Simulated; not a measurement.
# CH4, PBE: a self-consistent calculation at fixed positions

Program: an electronic-structure code (development build), plane waves with its own PAW datasets. The system is an isolated atom, molecule or cluster in a periodic box.

## Input

Lengths are in Å, energies in eV and positions fractional. Keys for the starting density, mixing and convergence are left out.

```yaml
crystal:
  lattice:
    - [8.629938, 0.0, 0.0]
    - [0.0, 8.597945, 0.0]
    - [0.0, 0.0, 8.597846]
  atoms:
    - { symbol: C, position: [0.490876379, 0.479884572, 0.524531257] }
    - { symbol: H, position: [0.407592271, 0.432621723, 0.590886357] }
    - { symbol: H, position: [0.528606976, 0.590891066, 0.573498862] }
    - { symbol: H, position: [0.592407729, 0.409108934, 0.504711712] }
    - { symbol: H, position: [0.446313295, 0.515602193, 0.409113643] }
kpoints:
  mp_grid: { grid: [1, 1, 1], shift: [0.0, 0.0, 0.0] }
magnetization:
  spin_polarized: false
scf:
  occupations: { method: gaussian, width: 0.0826 }
  lower_state_search: "off"
hamiltonian:
  pseudopotentials: { kind: paw }
  xc: pbe
basis:
  ecutwfc: 420
```

## Result

- Free energy: -315.5001 eV per cell, -63.1000 eV per atom (its zero depends on the PAW datasets)
- Energy extrapolated to zero smearing: -315.5001 eV per cell
- Valence electrons: 8
- k-points at the start of the run: 1
- Spin: not polarised

Electrons near each atom are the smooth valence density's integral over a sphere (radii in Å: C 1.06, H 0.66). The spheres may overlap, only waves up to 11 Å⁻¹ are summed, and the values aren't ionic charges.

| Atom | Electrons |
|---|---|
| C 1 | 4.69 |
| H 2 | 0.99 |
| H 3 | 0.87 |
| H 4 | 0.88 |
| H 5 | 0.85 |

Long-wave Fourier components of the smooth valence density, as its integral over the cell times exp(-iG·r), in electrons:

| h k l | d, Å | Re | Im |
|---|---|---|---|
| 1 0 0 | 8.630 | -7.18 | -0.36 |
| 0 1 0 | 8.598 | -7.13 | -0.77 |
| 0 0 1 | 8.598 | -7.11 | 1.02 |
| 1 1 0 | 6.091 | 6.40 | 1.00 |
| 1 -1 0 | 6.091 | 6.44 | -0.23 |
| 1 0 1 | 6.091 | 6.42 | -0.67 |
| 1 0 -1 | 6.091 | 6.35 | 1.15 |
| 0 1 1 | 6.080 | 6.45 | -0.14 |
| 0 1 -1 | 6.080 | 6.24 | 1.59 |
| 1 1 1 | 4.970 | -5.83 | -0.23 |
| 1 1 -1 | 4.970 | -5.63 | -1.50 |
| 1 -1 1 | 4.970 | -5.67 | 1.20 |
| 1 -1 -1 | 4.970 | -5.75 | -0.59 |
| 2 0 0 | 4.315 | 5.19 | 0.58 |

This state isn't known to be the ground state.
